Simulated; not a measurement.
# LaCu4P3, PBE with spin-orbit coupling: a self-consistent calculation at fixed positions

Program: an electronic-structure code (development build), plane waves with its own PAW datasets. The cell is a known structure type with other elements put in, then strained and with its atoms displaced. It was generated, and needn't be a real material.

## Input

Lengths are in Å, energies in eV and positions fractional. Keys for the starting density, mixing and convergence are left out.

```yaml
crystal:
  lattice:
    - [4.093577, -0.061416, 0.035516]
    - [-0.061416, 4.213874, 0.007205]
    - [0.065113, 0.01321, 7.830425]
  atoms:
    - { symbol: La, position: [0.071776, 0.95631, 0.506467] }
    - { symbol: Cu, position: [0.534374, 0.003012, 0.234005], spin: 1, spin_axis: [0.00832, 0.00169, 0.99996] }
    - { symbol: Cu, position: [0.975841, 0.547753, 0.196105], spin: 1, spin_axis: [0.00832, 0.00169, 0.99996] }
    - { symbol: Cu, position: [0.561855, 0.00168, 0.836293], spin: 1, spin_axis: [0.00832, 0.00169, 0.99996] }
    - { symbol: Cu, position: [0.993197, 0.493589, 0.827377], spin: 1, spin_axis: [0.00832, 0.00169, 0.99996] }
    - { symbol: P, position: [0.02582, 0.996734, 0.99302] }
    - { symbol: P, position: [0.511415, 0.471685, 0.336072] }
    - { symbol: P, position: [0.518844, 0.508081, 0.64122] }
kpoints:
  mp_grid: { grid: [5, 4, 3], shift: [0.0, 0.0, 0.5] }
magnetization:
  noncollinear: true
  spin_orbit: true
scf:
  occupations: { method: gaussian, width: 0.0144 }
hamiltonian:
  pseudopotentials: { kind: paw_fr }
  xc: pbe
basis:
  ecutwfc: 420
```

## Result

- Free energy: -35027.5191 eV per cell, -4378.4399 eV per atom (its zero depends on the PAW datasets)
- Energy extrapolated to zero smearing: -35027.5189 eV per cell
- Valence electrons: 102
- k-points at the start of the run: 60
- Spin: spinor wavefunctions, with every site's spin moment under 0.01 μB

Electrons near each atom are the smooth valence density's integral over a sphere (radii in Å: La 1.40, Cu 1.40, P 1.39). The spheres may overlap, only waves up to 11 Å⁻¹ are summed, and the values aren't ionic charges.

| Atom | Electrons |
|---|---|
| La 1 | 8.28 |
| Cu 2 | 18.77 |
| Cu 3 | 18.66 |
| Cu 4 | 18.57 |
| Cu 5 | 18.55 |
| P 6 | 4.57 |
| P 7 | 4.98 |
| P 8 | 4.65 |

Long-wave Fourier components of the smooth valence density, as its integral over the cell times exp(-iG·r), in electrons:

| h k l | d, Å | Re | Im |
|---|---|---|---|
| 0 0 1 | 7.830 | 15.9 | -3.35 |
| 0 1 0 | 4.213 | 3.90 | 5.13 |
| 1 0 0 | 4.092 | 3.98 | 10.2 |
| 0 0 2 | 3.915 | -38.1 | 13.7 |
| 0 1 1 | 3.716 | 1.82 | -1.58 |
| 0 1 -1 | 3.704 | -6.66 | 1.23 |
| 1 0 1 | 3.652 | 3.93 | 8.76 |
| 1 0 -1 | 3.601 | 4.04 | 3.60 |
| 1 -1 0 | 2.979 | -47.2 | -1.70 |
| 1 1 0 | 2.893 | -47.1 | 8.87 |
| 0 1 2 | 2.873 | 7.83 | 5.16 |
| 0 1 -2 | 2.862 | 0.54 | -8.05 |
| 1 0 2 | 2.853 | 3.24 | -15.4 |
| 1 0 -2 | 2.805 | 9.66 | -3.49 |

This state isn't known to be the ground state.
